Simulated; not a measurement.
# EuPd3B, PBEsol: a self-consistent calculation at fixed positions

Program: an electronic-structure code (development build), plane waves with its own PAW datasets. The cell matches entry 1511115 of the Crystallography Open Database, at 0.970 times its volume per atom.

## Input

Lengths are in Å, energies in eV and positions fractional. Keys for the starting density, mixing and convergence are left out.

```yaml
crystal:
  lattice:
    - [4.153907, 0.0, 0.0]
    - [0.0, 4.153907, 0.0]
    - [0.0, 0.0, 4.153907]
  atoms:
    - { symbol: Eu, position: [0.0, 0.0, 0.0] }
    - { symbol: Pd, position: [0.0, 0.5, 0.5] }
    - { symbol: Pd, position: [0.5, 0.0, 0.5] }
    - { symbol: Pd, position: [0.5, 0.5, 0.0] }
    - { symbol: B, position: [0.5, 0.5, 0.5] }
kpoints:
  mp_grid: { grid: [4, 4, 4], shift: [0.0, 0.0, 0.0] }
magnetization:
  spin_polarized: false
scf:
  occupations: { method: fermi_dirac, width: 0.0145 }
  lower_state_search: "off"
hamiltonian:
  pseudopotentials: { kind: paw }
  xc: pbesol
basis:
  ecutwfc: 420
```

## Result

- Free energy: -29532.4172 eV per cell, -5906.4834 eV per atom (its zero depends on the PAW datasets)
- Energy extrapolated to zero smearing: -29532.3885 eV per cell
- Valence electrons: 74
- k-points at the start of the run: 10
- Spin: not polarised

Electrons near each atom are the smooth valence density's integral over a sphere (radii in Å: Eu 1.40, Pd 1.40, B 1.15). The spheres may overlap, only waves up to 11 Å⁻¹ are summed, and the values aren't ionic charges.

| Atom | Electrons |
|---|---|
| Eu 1 | 14.93 |
| Pd 2 | 17.67 |
| Pd 3 | 17.67 |
| Pd 4 | 17.67 |
| B 5 | 3.42 |

Long-wave Fourier components of the smooth valence density, as its integral over the cell times exp(-iG·r), in electrons:

| h k l | d, Å | Re | Im |
|---|---|---|---|
| 0 0 1 | 4.154 | -3.92 | 0.00 |
| 0 1 0 | 4.154 | -3.92 | 0.00 |
| 1 0 0 | 4.154 | -3.92 | 0.00 |
| 0 1 1 | 2.937 | -0.72 | 0.00 |
| 0 1 -1 | 2.937 | -0.72 | 0.00 |
| 1 0 1 | 2.937 | -0.72 | 0.00 |
| 1 0 -1 | 2.937 | -0.72 | 0.00 |
| 1 1 0 | 2.937 | -0.72 | 0.00 |
| 1 -1 0 | 2.937 | -0.72 | 0.00 |
| 1 1 1 | 2.398 | 34.8 | 0.00 |
| 1 1 -1 | 2.398 | 34.8 | 0.00 |
| 1 -1 1 | 2.398 | 34.8 | 0.00 |
| 1 -1 -1 | 2.398 | 34.8 | 0.00 |
| 0 0 2 | 2.077 | 30.1 | 0.00 |

This state isn't known to be the ground state.
